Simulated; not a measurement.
# Ba2YO6Br, r2SCAN: a self-consistent calculation at fixed positions

Program: an electronic-structure code (development build), plane waves with its own PAW datasets. The cell is a known structure type with other elements put in, at an estimated volume. It was generated, and needn't be a real material.

## Input

Lengths are in Å, energies in eV and positions fractional. Keys for the starting density, mixing and convergence are left out.

```yaml
crystal:
  lattice:
    - [0.0, 4.26971, 4.26971]
    - [4.26971, 0.0, 4.26971]
    - [4.26971, 4.26971, 0.0]
  atoms:
    - { symbol: Ba, position: [0.25, 0.25, 0.25] }
    - { symbol: Ba, position: [0.75, 0.75, 0.75] }
    - { symbol: "Y", position: [0.5, 0.5, 0.5] }
    - { symbol: O, position: [0.75, 0.25, 0.25] }
    - { symbol: O, position: [0.25, 0.75, 0.25] }
    - { symbol: O, position: [0.25, 0.75, 0.75] }
    - { symbol: O, position: [0.75, 0.25, 0.75] }
    - { symbol: O, position: [0.25, 0.25, 0.75] }
    - { symbol: O, position: [0.75, 0.75, 0.25] }
    - { symbol: Br, position: [0.0, 0.0, 0.0] }
kpoints:
  mp_grid: { grid: [4, 4, 4], shift: [0.0, 0.0, 0.0] }
magnetization:
  spin_polarized: false
scf:
  occupations: { method: fermi_dirac }
  lower_state_search: "off"
hamiltonian:
  pseudopotentials: { kind: paw }
  xc: r2scan
basis:
  ecutwfc: 500
```

## Result

- Free energy: -21997.5873 eV per cell, -2199.7587 eV per atom (its zero depends on the PAW datasets)
- Energy extrapolated to zero smearing: -21997.5873 eV per cell
- Valence electrons: 74
- k-points at the start of the run: 8
- Spin: not polarised

Electrons near each atom are the smooth valence density's integral over a sphere (radii in Å: Ba 1.40, Y 1.40, O 0.95, Br 1.40). The spheres may overlap, only waves up to 11 Å⁻¹ are summed, and the values aren't ionic charges.

| Atom | Electrons |
|---|---|
| Ba 1 | 7.32 |
| Ba 2 | 7.32 |
| Y 3 | 9.44 |
| O 4 | 5.62 |
| O 5 | 5.62 |
| O 6 | 5.62 |
| O 7 | 5.62 |
| O 8 | 5.62 |
| O 9 | 5.62 |
| Br 10 | 5.99 |

Long-wave Fourier components of the smooth valence density, as its integral over the cell times exp(-iG·r), in electrons:

| h k l | d, Å | Re | Im |
|---|---|---|---|
| 0 0 1 | 4.930 | -3.32 | 0.00 |
| 0 1 0 | 4.930 | -3.32 | 0.00 |
| 1 0 0 | 4.930 | -3.32 | 0.00 |
| 1 1 1 | 4.930 | -3.32 | 0.00 |
| 0 1 1 | 4.270 | 10.8 | 0.00 |
| 1 0 1 | 4.270 | 10.8 | 0.00 |
| 1 1 0 | 4.270 | 10.8 | 0.00 |
| 0 1 -1 | 3.019 | 5.59 | 0.00 |
| 1 0 -1 | 3.019 | 5.59 | 0.00 |
| 1 1 2 | 3.019 | 5.59 | 0.00 |
| 1 2 1 | 3.019 | 5.59 | 0.00 |
| 1 -1 0 | 3.019 | 5.59 | 0.00 |
| 2 1 1 | 3.019 | 5.59 | 0.00 |
| 0 1 2 | 2.575 | -2.58 | 0.00 |

This state isn't known to be the ground state.
